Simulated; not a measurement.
# Fe3O7ClPb4, PBE +U: a self-consistent calculation at fixed positions

Program: an electronic-structure code (development build), plane waves with its own PAW datasets. The cell is a crystal's, with a point defect. It was generated, and needn't be a real material.

## Input

Lengths are in Å, energies in eV and positions fractional. Keys for the starting density, mixing and convergence are left out.

```yaml
crystal:
  lattice:
    - [3.983528, -0.007377, -0.066071]
    - [-0.007377, 4.029481, 0.099861]
    - [-0.258344, 0.390467, 15.893119]
  atoms:
    - { symbol: Fe, position: [0.999221, 0.997056, 0.501642] }
    - { symbol: O, position: [0.492384, 0.991054, 0.501581] }
    - { symbol: Cl, position: [0.002992, 0.004831, 0.000318] }
    - { symbol: Pb, position: [0.489283, 0.492074, 0.119445] }
    - { symbol: Pb, position: [0.498406, 0.484186, 0.879338] }
    - { symbol: Pb, position: [0.50749, 0.492872, 0.380461] }
    - { symbol: Pb, position: [0.489031, 0.4954, 0.622713] }
    - { symbol: Fe, position: [0.99631, 0.001304, 0.243162] }
    - { symbol: Fe, position: [0.987397, 0.998775, 0.757616] }
    - { symbol: O, position: [0.994135, 0.003797, 0.370175] }
    - { symbol: O, position: [0.002949, 0.010588, 0.631481] }
    - { symbol: O, position: [0.986657, 0.499796, 0.216889] }
    - { symbol: O, position: [0.498716, 0.998486, 0.215824] }
    - { symbol: O, position: [0.003026, 0.507175, 0.786653] }
    - { symbol: O, position: [0.491005, 0.00654, 0.786902] }
  symmetry: { detect: false, time_reversal: true }
kpoints:
  mp_grid: { grid: [5, 5, 2], shift: [0.5, 0.0, 0.5] }
magnetization:
  spin_polarized: true
scf:
  occupations: { method: fermi_dirac }
  lower_state_search: "off"
hamiltonian:
  pseudopotentials: { kind: paw }
  xc: pbe
  hubbard:
    projectors: all-electron-ortho-atomic
    sites: [{ species: Fe, l: d, u_eff: 1.08 }]
total_charge: -2
basis:
  ecutwfc: 420
```

## Result

- Free energy: -66094.8336 eV per cell, -4406.3222 eV per atom (its zero depends on the PAW datasets)
- Energy extrapolated to zero smearing: -66094.7366 eV per cell
- Valence electrons: 155
- k-points at the start of the run: 25
- Spin: collinear
- Total spin moment of the cell: about 4.5 μB

Electrons near each atom are the smooth valence density's integral over a sphere (radii in Å: Fe 1.40, O 0.95, Cl 1.28, Pb 1.40). The spheres may overlap, only waves up to 11 Å⁻¹ are summed, and the values aren't ionic charges. The spin moments are the program's own, from other spheres that don't overlap.

| Atom | Electrons | Spin moment, μB |
|---|---|---|
| Fe 1 | 15.66 | -2.96 |
| O 2 | 5.62 | -0.10 |
| Cl 3 | 6.23 | 0.01 |
| Pb 4 | 11.90 | 0.00 |
| Pb 5 | 11.93 | 0.00 |
| Pb 6 | 11.82 | 0.00 |
| Pb 7 | 11.83 | -0.01 |
| Fe 8 | 15.72 | 3.24 |
| Fe 9 | 15.72 | 3.23 |
| O 10 | 5.59 | 0.05 |
| O 11 | 5.60 | 0.05 |
| O 12 | 5.62 | 0.09 |
| O 13 | 5.64 | 0.12 |
| O 14 | 5.63 | 0.09 |
| O 15 | 5.64 | 0.11 |

Long-wave Fourier components of the smooth valence density, as its integral over the cell times exp(-iG·r), in electrons:

| h k l | d, Å | Re | Im |
|---|---|---|---|
| 0 0 1 | 15.872 | -16.2 | 0.47 |
| 0 0 2 | 7.936 | -21.8 | 0.12 |
| 0 0 3 | 5.291 | -22.4 | 0.27 |
| 0 1 0 | 4.026 | 21.1 | -2.13 |
| 1 0 0 | 3.982 | 11.0 | 0.21 |
| 0 0 4 | 3.968 | 13.8 | -0.86 |
| 0 1 1 | 3.949 | -18.9 | -0.82 |
| 1 0 -1 | 3.892 | -9.67 | -0.19 |
| 0 1 -1 | 3.857 | -19.2 | -0.88 |
| 1 0 1 | 3.833 | -8.46 | -0.42 |
| 0 1 2 | 3.664 | -5.22 | 0.00 |
| 1 0 -2 | 3.607 | -14.0 | -1.55 |
| 0 1 -2 | 3.521 | -5.94 | 0.48 |
| 1 0 2 | 3.513 | -16.8 | -1.57 |

This state isn't known to be the ground state.
